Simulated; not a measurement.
# Ta5As4, PBE: a self-consistent calculation at fixed positions

Program: an electronic-structure code (development build), plane waves with its own PAW datasets. The cell is strained, with displaced atoms. It was generated, and needn't be a real material.

## Input

Lengths are in Å, energies in eV and positions fractional. Keys for the starting density, mixing and convergence are left out.

```yaml
crystal:
  lattice:
    - [0.000603, -0.000328, 3.473036]
    - [4.967698, -4.965963, 1.737848]
    - [4.964927, 4.963795, -1.736124]
  atoms:
    - { symbol: Ta, position: [0.007534, 0.000748, 0.008867] }
    - { symbol: As, position: [0.29933, 0.781651, 0.339973] }
    - { symbol: As, position: [0.034558, 0.670242, 0.780104] }
    - { symbol: As, position: [0.736551, 0.221014, 0.672745] }
    - { symbol: As, position: [0.940159, 0.330226, 0.202532] }
    - { symbol: Ta, position: [0.362833, 0.94339, 0.688065] }
    - { symbol: Ta, position: [0.283157, 0.324684, 0.933593] }
    - { symbol: Ta, position: [0.619442, 0.075948, 0.319291] }
    - { symbol: Ta, position: [0.691657, 0.678974, 0.071561] }
kpoints:
  mp_grid: { grid: [6, 3, 3], shift: [0.0, 0.0, 0.5] }
magnetization:
  spin_polarized: false
scf:
  occupations: { method: fermi_dirac }
  lower_state_search: "off"
hamiltonian:
  pseudopotentials: { kind: paw }
  xc: pbe
basis:
  ecutwfc: 420
```

## Result

- Free energy: -69090.0315 eV per cell, -7676.6702 eV per atom (its zero depends on the PAW datasets)
- Energy extrapolated to zero smearing: -69089.9681 eV per cell
- Valence electrons: 125
- k-points at the start of the run: 28
- Spin: not polarised

Electrons near each atom are the smooth valence density's integral over a sphere (radii in Å: Ta 1.40, As 1.40). The spheres may overlap, only waves up to 11 Å⁻¹ are summed, and the values aren't ionic charges.

| Atom | Electrons |
|---|---|
| Ta 1 | 11.48 |
| As 2 | 14.34 |
| As 3 | 14.36 |
| As 4 | 14.45 |
| As 5 | 14.56 |
| Ta 6 | 11.31 |
| Ta 7 | 11.39 |
| Ta 8 | 11.30 |
| Ta 9 | 11.29 |

Long-wave Fourier components of the smooth valence density, as its integral over the cell times exp(-iG·r), in electrons:

| h k l | d, Å | Re | Im |
|---|---|---|---|
| 0 1 0 | 7.024 | 13.9 | -1.22 |
| 0 0 1 | 7.021 | 15.6 | 0.16 |
| 0 1 1 | 4.966 | -10.4 | -1.60 |
| 0 1 -1 | 4.965 | -10.7 | -1.38 |
| 0 2 0 | 3.512 | -23.5 | -0.73 |
| 0 0 2 | 3.510 | -23.0 | -1.96 |
| 1 1 0 | 3.279 | 6.81 | -3.83 |
| 1 1 -1 | 3.279 | 7.43 | 0.05 |
| 1 0 0 | 3.278 | 9.26 | 0.82 |
| 1 0 -1 | 3.278 | 11.1 | -2.80 |
| 0 2 1 | 3.141 | 12.4 | 1.71 |
| 0 2 -1 | 3.140 | -7.16 | 1.01 |
| 0 1 2 | 3.140 | -11.3 | 1.18 |
| 0 1 -2 | 3.140 | 13.7 | -0.13 |

This state isn't known to be the ground state.
